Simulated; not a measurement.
# Sn2Ni2Co2, r2SCAN: a self-consistent calculation at fixed positions

Program: an electronic-structure code (development build), plane waves with its own PAW datasets. The cell matches entry 1524150 of the Crystallography Open Database, at 1.002 times its volume per atom.

## Input

Lengths are in Å, energies in eV and positions fractional. Keys for the starting density, mixing and convergence are left out.

```yaml
crystal:
  lattice:
    - [2.061667, 3.570907, 0.0]
    - [-2.061667, 3.570907, 0.0]
    - [0.0, 0.0, 5.212214]
  atoms:
    - { symbol: Sn, position: [0.3333, 0.3334, 0.25] }
    - { symbol: Sn, position: [0.6666, 0.6667, 0.75] }
    - { symbol: Ni, position: [0.3333, 0.3334, 0.75] }
    - { symbol: Ni, position: [0.6666, 0.6667, 0.25] }
    - { symbol: Co, position: [0.0, 0.0, 0.0] }
    - { symbol: Co, position: [0.0, 0.0, 0.5] }
kpoints:
  mp_grid: { grid: [5, 5, 4], shift: [0.0, 0.0, 0.5] }
magnetization:
  spin_polarized: false
scf:
  occupations: { method: fermi_dirac }
  lower_state_search: "off"
hamiltonian:
  pseudopotentials: { kind: paw }
  xc: r2scan
basis:
  ecutwfc: 500
```

## Result

- Free energy: -34030.0651 eV per cell, -5671.6775 eV per atom (its zero depends on the PAW datasets)
- Energy extrapolated to zero smearing: -34029.9832 eV per cell
- Valence electrons: 98
- k-points at the start of the run: 18
- Spin: not polarised

Electrons near each atom are the smooth valence density's integral over a sphere (radii in Å: Sn 1.40, Ni 1.38, Co 1.39). The spheres may overlap, only waves up to 11 Å⁻¹ are summed, and the values aren't ionic charges.

| Atom | Electrons |
|---|---|
| Sn 1 | 12.77 |
| Sn 2 | 12.77 |
| Ni 3 | 18.24 |
| Ni 4 | 18.24 |
| Co 5 | 16.92 |
| Co 6 | 16.92 |

Long-wave Fourier components of the smooth valence density, as its integral over the cell times exp(-iG·r), in electrons:

| h k l | d, Å | Re | Im |
|---|---|---|---|
| 0 1 0 | 3.571 | 3.34 | 0.01 |
| 1 0 0 | 3.571 | 3.34 | -0.01 |
| 1 1 0 | 3.571 | 3.35 | 0.00 |
| 0 1 1 | 2.946 | 9.58 | 0.00 |
| 0 1 -1 | 2.946 | -9.58 | 0.00 |
| 1 0 1 | 2.946 | 9.58 | 0.00 |
| 1 0 -1 | 2.946 | -9.58 | 0.00 |
| 1 1 1 | 2.946 | -9.59 | 0.00 |
| 1 1 -1 | 2.946 | 9.59 | 0.00 |
| 0 0 2 | 2.606 | -16.4 | 0.00 |
| 0 1 2 | 2.105 | 36.5 | -0.01 |
| 0 1 -2 | 2.105 | 36.5 | -0.01 |
| 1 0 2 | 2.105 | 36.5 | 0.01 |
| 1 0 -2 | 2.105 | 36.5 | 0.01 |

This state isn't known to be the ground state.
